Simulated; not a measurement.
# Ba3InBr2O5, revPBE: a self-consistent calculation at fixed positions

Program: an electronic-structure code (development build), plane waves with its own PAW datasets. The cell is a crystal's, with a point defect. It was generated, and needn't be a real material.

## Input

Lengths are in Å, energies in eV and positions fractional. Keys for the starting density, mixing and convergence are left out.

```yaml
crystal:
  lattice:
    - [0.05484, 4.349614, 0.117286]
    - [4.327111, 0.05484, 0.007766]
    - [2.16738, 1.845853, -12.534928]
  atoms:
    - { symbol: Ba, position: [0.521231, 0.531451, 0.974834] }
    - { symbol: Ba, position: [0.364588, 0.404885, 0.294827] }
    - { symbol: Ba, position: [0.668591, 0.625436, 0.688969] }
    - { symbol: In, position: [0.927435, 0.946565, 0.162247] }
    - { symbol: Br, position: [0.258637, 0.213549, 0.588592] }
    - { symbol: Br, position: [0.833918, 0.80171, 0.413272] }
    - { symbol: O, position: [0.592098, 0.155586, 0.829106] }
    - { symbol: O, position: [0.126339, 0.584832, 0.825038] }
    - { symbol: O, position: [0.417328, 0.940689, 0.167046] }
    - { symbol: O, position: [0.860836, 0.442516, 0.196605] }
    - { symbol: O, position: [0.006969, 0.014672, 0.994769] }
kpoints:
  mp_grid: { grid: [4, 4, 2], shift: [0.5, 0.0, 0.0] }
magnetization:
  spin_polarized: false
scf:
  occupations: { method: fermi_dirac }
  lower_state_search: "off"
hamiltonian:
  pseudopotentials: { kind: paw }
  xc: revpbe
basis:
  ecutwfc: 420
```

## Result

- Free energy: -31896.5146 eV per cell, -2899.6831 eV per atom (its zero depends on the PAW datasets)
- Energy extrapolated to zero smearing: -31896.3309 eV per cell
- Valence electrons: 87
- k-points at the start of the run: 16
- Spin: not polarised

Electrons near each atom are the smooth valence density's integral over a sphere (radii in Å: Ba 1.40, In 1.40, Br 1.40, O 0.95). The spheres may overlap, only waves up to 11 Å⁻¹ are summed, and the values aren't ionic charges.

| Atom | Electrons |
|---|---|
| Ba 1 | 7.33 |
| Ba 2 | 7.49 |
| Ba 3 | 7.41 |
| In 4 | 11.57 |
| Br 5 | 6.12 |
| Br 6 | 6.11 |
| O 7 | 5.36 |
| O 8 | 5.33 |
| O 9 | 5.62 |
| O 10 | 5.65 |
| O 11 | 5.44 |

Long-wave Fourier components of the smooth valence density, as its integral over the cell times exp(-iG·r), in electrons:

| h k l | d, Å | Re | Im |
|---|---|---|---|
| 0 0 1 | 12.583 | 14.6 | -9.44 |
| 0 0 2 | 6.292 | -12.5 | -7.50 |
| 1 0 0 | 4.320 | 1.90 | 5.27 |
| 0 1 0 | 4.265 | 1.06 | 2.71 |
| 0 1 1 | 4.262 | 7.18 | -7.50 |
| 1 0 1 | 4.241 | 4.76 | -5.78 |
| 0 0 3 | 4.194 | -9.52 | 5.35 |
| 1 0 -1 | 3.947 | 1.15 | 9.79 |
| 0 1 -1 | 3.849 | 3.54 | 9.29 |
| 0 1 2 | 3.841 | 7.26 | -10.2 |
| 1 0 2 | 3.773 | 4.37 | -7.77 |
| 1 0 -2 | 3.382 | -0.29 | 2.22 |
| 0 1 -2 | 3.285 | 4.14 | 9.59 |
| 0 1 3 | 3.276 | -0.61 | -5.65 |

This state isn't known to be the ground state.
